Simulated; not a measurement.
# CaHF2, r2SCANh: a self-consistent calculation at fixed positions

Program: an electronic-structure code (development build), plane waves with its own PAW datasets. The cell is a known structure type with other elements put in, at an estimated volume. It was generated, and needn't be a real material.

## Input

Lengths are in Å, energies in eV and positions fractional. Keys for the starting density, mixing and convergence are left out.

```yaml
crystal:
  lattice:
    - [1.212467, -3.328501, 0.0]
    - [0.0, 1.885075, -2.999248]
    - [3.962536, 3.328501, 0.0]
  atoms:
    - { symbol: Ca, position: [0.0, 0.0, 0.0] }
    - { symbol: H, position: [0.5, 0.5, 0.5] }
    - { symbol: F, position: [0.41, 0.59, 0.23] }
    - { symbol: F, position: [0.59, 0.41, 0.77] }
kpoints:
  mp_grid: { grid: [4, 4, 2], shift: [0, 0, 0] }
magnetization:
  spin_polarized: false
scf:
  occupations: { method: fermi_dirac, width: 0.0181 }
hamiltonian:
  pseudopotentials: { kind: paw }
  xc: r2scanh
basis:
  ecutwfc: 500
```

## Result

The hybrid ran on the mesh above. Its free energy and density were then corrected to a 6×6×4 mesh, by adding the change that an r2SCAN run showed between the two meshes.

- Free energy: -3458.8547 eV per cell, -864.7137 eV per atom (its zero depends on the PAW datasets)
- Valence electrons: 25
- k-points at the start of the run: 14
- Spin: not polarised

Electrons near each atom are the smooth valence density's integral over a sphere (radii in Å: Ca 1.40, H 0.66, F 0.96). The spheres may overlap, only waves up to 11 Å⁻¹ are summed, and the values aren't ionic charges.

| Atom | Electrons |
|---|---|
| Ca 1 | 8.54 |
| H 2 | 0.58 |
| F 3 | 6.79 |
| F 4 | 6.79 |

Long-wave Fourier components of the smooth valence density, as its integral over the cell times exp(-iG·r), in electrons:

| h k l | d, Å | Re | Im |
|---|---|---|---|
| 0 0 1 | 4.754 | 8.23 | 0.00 |
| 0 1 0 | 2.999 | -4.04 | 0.00 |
| 1 0 0 | 2.999 | -4.04 | 0.00 |
| 1 -1 -1 | 2.999 | -4.04 | 0.00 |
| 0 1 1 | 2.818 | 10.2 | 0.00 |
| 1 0 -1 | 2.818 | 10.2 | 0.00 |
| 1 -1 0 | 2.818 | 10.2 | 0.00 |
| 0 0 2 | 2.377 | -4.26 | 0.00 |
| 0 1 -1 | 2.325 | -1.23 | 0.00 |
| 1 0 1 | 2.325 | -1.23 | 0.00 |
| 1 -1 -2 | 2.325 | -1.22 | 0.00 |
| 0 1 2 | 2.089 | 11.6 | 0.00 |
| 1 0 -2 | 2.089 | 11.6 | 0.00 |
| 1 -1 1 | 2.089 | 11.6 | 0.00 |

This state isn't known to be the ground state.
